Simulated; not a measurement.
# As4Nd2Ni3Pd, PBE: a self-consistent calculation at fixed positions

Program: an electronic-structure code (development build), plane waves with its own PAW datasets. The cell is a crystal's, with a point defect. It was generated, and needn't be a real material.

## Input

Lengths are in Å, energies in eV and positions fractional. Keys for the starting density, mixing and convergence are left out.

```yaml
crystal:
  lattice:
    - [4.104461, 0.001098, 0.000543]
    - [0.001098, 4.10346, -0.001023]
    - [0.001323, -0.002493, 9.99207]
  atoms:
    - { symbol: As, position: [0.713012, 0.25167, 0.486212] }
    - { symbol: As, position: [0.222384, 0.714067, 0.493444] }
    - { symbol: As, position: [0.289051, 0.224793, 0.859534] }
    - { symbol: As, position: [0.799556, 0.690275, 0.127339] }
    - { symbol: Nd, position: [0.175323, 0.273301, 0.242859] }
    - { symbol: Nd, position: [0.731801, 0.781509, 0.758274] }
    - { symbol: Ni, position: [0.64201, 0.278548, 0.980874] }
    - { symbol: Ni, position: [0.22712, 0.805022, 0.978715] }
    - { symbol: Pd, position: [0.218562, 0.313996, 0.656879] }
    - { symbol: Ni, position: [0.794995, 0.715309, 0.370912] }
kpoints:
  mp_grid: { grid: [5, 5, 2], shift: [0.5, 0.5, 0.5] }
magnetization:
  spin_polarized: false
scf:
  occupations: { method: fermi_dirac }
  lower_state_search: "off"
hamiltonian:
  pseudopotentials: { kind: paw }
  xc: pbe
basis:
  ecutwfc: 420
```

## Result

- Free energy: -58578.7554 eV per cell, -5857.8755 eV per atom (its zero depends on the PAW datasets)
- Energy extrapolated to zero smearing: -58578.1545 eV per cell
- Valence electrons: 160
- k-points at the start of the run: 25
- Spin: not polarised

Electrons near each atom are the smooth valence density's integral over a sphere (radii in Å: As 1.40, Nd 1.40, Ni 1.38, Pd 1.40). The spheres may overlap, only waves up to 11 Å⁻¹ are summed, and the values aren't ionic charges.

| Atom | Electrons |
|---|---|
| As 1 | 14.27 |
| As 2 | 14.48 |
| As 3 | 15.65 |
| As 4 | 14.37 |
| Nd 5 | 11.68 |
| Nd 6 | 11.64 |
| Ni 7 | 18.34 |
| Ni 8 | 17.96 |
| Pd 9 | 17.96 |
| Ni 10 | 18.22 |

Long-wave Fourier components of the smooth valence density, as its integral over the cell times exp(-iG·r), in electrons:

| h k l | d, Å | Re | Im |
|---|---|---|---|
| 0 0 1 | 9.992 | 4.91 | 5.07 |
| 0 0 2 | 4.996 | 26.3 | 13.4 |
| 1 0 0 | 4.104 | 2.76 | -1.76 |
| 0 1 0 | 4.104 | -11.2 | 0.32 |
| 1 0 1 | 3.797 | 13.1 | -15.9 |
| 0 1 -1 | 3.796 | -11.8 | -9.07 |
| 1 0 -1 | 3.796 | -33.4 | 6.19 |
| 0 1 1 | 3.795 | 28.8 | 2.47 |
| 0 0 3 | 3.331 | 9.20 | -2.59 |
| 1 0 2 | 3.172 | -16.1 | -4.29 |
| 0 1 -2 | 3.172 | 6.02 | -2.86 |
| 1 0 -2 | 3.171 | -4.66 | 8.10 |
| 0 1 2 | 3.170 | -3.48 | 12.1 |
| 1 1 0 | 2.903 | -12.7 | 11.7 |

This state isn't known to be the ground state.
